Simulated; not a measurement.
# HfSnPdSrGa2O6, revPBE: a self-consistent calculation at fixed positions

Program: an electronic-structure code (development build), plane waves with its own PAW datasets. The cell is a stack of two films. It was generated, and needn't be a real material.

## Input

Lengths are in Å, energies in eV and positions fractional. Keys for the starting density, mixing and convergence are left out.

```yaml
crystal:
  lattice:
    - [4.69016, -0.053085, -0.020588]
    - [-2.391053, 4.101555, 0.001318]
    - [-0.038132, -0.019197, 8.82462]
  atoms:
    - { symbol: Hf, position: [0.17588, 0.870943, 0.109875] }
    - { symbol: Sn, position: [0.792628, 0.16935, 0.22386] }
    - { symbol: Pd, position: [0.508096, 0.566865, 0.285096] }
    - { symbol: Sr, position: [0.838647, 0.385393, 0.492145] }
    - { symbol: Ga, position: [0.139283, 0.058695, 0.761116] }
    - { symbol: Ga, position: [0.49424, 0.72199, 0.765428] }
    - { symbol: O, position: [0.149652, 0.394876, 0.665885] }
    - { symbol: O, position: [0.83653, 0.815585, 0.623754] }
    - { symbol: O, position: [0.473909, 0.042878, 0.655197] }
    - { symbol: O, position: [0.829563, 0.044552, 0.861314] }
    - { symbol: O, position: [0.518862, 0.472916, 0.878065] }
    - { symbol: O, position: [0.237219, 0.832619, 0.888082] }
kpoints:
  mp_grid: { grid: [5, 5, 2], shift: [0.5, 0.5, 0.0] }
magnetization:
  spin_polarized: false
scf:
  occupations: { method: gaussian, width: 0.01 }
  lower_state_search: "off"
hamiltonian:
  pseudopotentials: { kind: paw }
  xc: revpbe
basis:
  ecutwfc: 420
```

## Result

- Free energy: -43263.0094 eV per cell, -3605.2508 eV per atom (its zero depends on the PAW datasets)
- Energy extrapolated to zero smearing: -43263.0089 eV per cell
- Valence electrons: 130
- k-points at the start of the run: 26
- Spin: not polarised

Electrons near each atom are the smooth valence density's integral over a sphere (radii in Å: Hf 1.40, Sn 1.40, Pd 1.40, Sr 1.40, Ga 1.40, O 0.95). The spheres may overlap, only waves up to 11 Å⁻¹ are summed, and the values aren't ionic charges.

| Atom | Electrons |
|---|---|
| Hf 1 | 23.91 |
| Sn 2 | 12.60 |
| Pd 3 | 17.33 |
| Sr 4 | 8.55 |
| Ga 5 | 15.08 |
| Ga 6 | 15.41 |
| O 7 | 5.84 |
| O 8 | 5.75 |
| O 9 | 5.74 |
| O 10 | 5.78 |
| O 11 | 5.75 |
| O 12 | 5.85 |

Long-wave Fourier components of the smooth valence density, as its integral over the cell times exp(-iG·r), in electrons:

| h k l | d, Å | Re | Im |
|---|---|---|---|
| 0 0 1 | 8.824 | 12.4 | 5.41 |
| 0 0 2 | 4.412 | -37.9 | -12.8 |
| 1 -1 0 | 4.105 | 5.80 | -0.64 |
| 0 1 0 | 4.074 | 14.4 | 16.3 |
| 1 0 0 | 4.025 | -4.31 | -11.1 |
| 1 -1 -1 | 3.729 | 5.74 | -23.1 |
| 1 -1 1 | 3.714 | -11.1 | -2.35 |
| 0 1 -1 | 3.705 | 18.6 | 3.28 |
| 0 1 1 | 3.693 | 16.9 | 24.0 |
| 1 0 -1 | 3.676 | -3.35 | -18.9 |
| 1 0 1 | 3.649 | 11.5 | -18.2 |
| 1 -1 -2 | 3.013 | -2.10 | -34.8 |
| 0 1 -2 | 3.000 | -8.28 | 16.7 |
| 1 -1 2 | 2.997 | -33.8 | -6.82 |

This state isn't known to be the ground state.
